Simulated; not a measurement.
# Ge4F8, r2SCAN: a self-consistent calculation at fixed positions

Program: an electronic-structure code (development build), plane waves with its own PAW datasets. The cell is strained, with displaced atoms. It was generated, and needn't be a real material.

## Input

Lengths are in Å, energies in eV and positions fractional. Keys for the starting density, mixing and convergence are left out.

```yaml
crystal:
  lattice:
    - [4.77048, -0.062367, 0.036617]
    - [-0.068708, 5.33458, -0.052031]
    - [0.065007, -0.083847, 8.145222]
  atoms:
    - { symbol: Ge, position: [0.232877, 0.013573, 0.135671] }
    - { symbol: Ge, position: [0.263111, 0.98271, 0.626539] }
    - { symbol: Ge, position: [0.730477, 0.489781, 0.867437] }
    - { symbol: Ge, position: [0.76489, 0.518838, 0.370986] }
    - { symbol: F, position: [0.956499, 0.077761, 0.975085] }
    - { symbol: F, position: [0.515643, 0.934086, 0.48195] }
    - { symbol: F, position: [0.475166, 0.407158, 0.027821] }
    - { symbol: F, position: [0.034268, 0.577134, 0.51889] }
    - { symbol: F, position: [0.064913, 0.237953, 0.278233] }
    - { symbol: F, position: [0.427443, 0.760518, 0.782909] }
    - { symbol: F, position: [0.55513, 0.254062, 0.716194] }
    - { symbol: F, position: [0.930484, 0.739223, 0.220971] }
kpoints:
  mp_grid: { grid: [4, 4, 3], shift: [0.5, 0.5, 0.0] }
magnetization:
  spin_polarized: false
scf:
  occupations: { method: fermi_dirac }
  lower_state_search: "off"
hamiltonian:
  pseudopotentials: { kind: paw }
  xc: r2scan
basis:
  ecutwfc: 500
```

## Result

- Free energy: -23692.1793 eV per cell, -1974.3483 eV per atom (its zero depends on the PAW datasets)
- Energy extrapolated to zero smearing: -23692.1793 eV per cell
- Valence electrons: 112
- k-points at the start of the run: 24
- Spin: not polarised

Electrons near each atom are the smooth valence density's integral over a sphere (radii in Å: Ge 1.40, F 0.96). The spheres may overlap, only waves up to 11 Å⁻¹ are summed, and the values aren't ionic charges.

| Atom | Electrons |
|---|---|
| Ge 1 | 12.98 |
| Ge 2 | 13.46 |
| Ge 3 | 12.96 |
| Ge 4 | 13.17 |
| F 5 | 6.71 |
| F 6 | 6.82 |
| F 7 | 6.74 |
| F 8 | 6.75 |
| F 9 | 6.76 |
| F 10 | 6.73 |
| F 11 | 6.75 |
| F 12 | 6.76 |

Long-wave Fourier components of the smooth valence density, as its integral over the cell times exp(-iG·r), in electrons:

| h k l | d, Å | Re | Im |
|---|---|---|---|
| 0 0 1 | 8.143 | -0.81 | -0.41 |
| 0 1 0 | 5.332 | 0.89 | -0.11 |
| 1 0 0 | 4.769 | -0.38 | -0.54 |
| 0 1 -1 | 4.502 | 0.12 | -9.75 |
| 0 1 1 | 4.421 | -0.51 | -9.60 |
| 1 0 1 | 4.143 | -0.09 | -20.1 |
| 1 0 -1 | 4.088 | -0.16 | 23.2 |
| 0 0 2 | 4.072 | -2.39 | -0.38 |
| 1 -1 0 | 3.601 | -0.20 | -38.8 |
| 1 1 0 | 3.510 | -0.05 | -36.3 |
| 1 -1 1 | 3.324 | 21.4 | -10.8 |
| 0 1 -2 | 3.267 | 1.26 | 32.9 |
| 1 -1 -1 | 3.264 | 22.3 | 13.1 |
| 1 1 -1 | 3.225 | 21.8 | -10.7 |

This state isn't known to be the ground state.
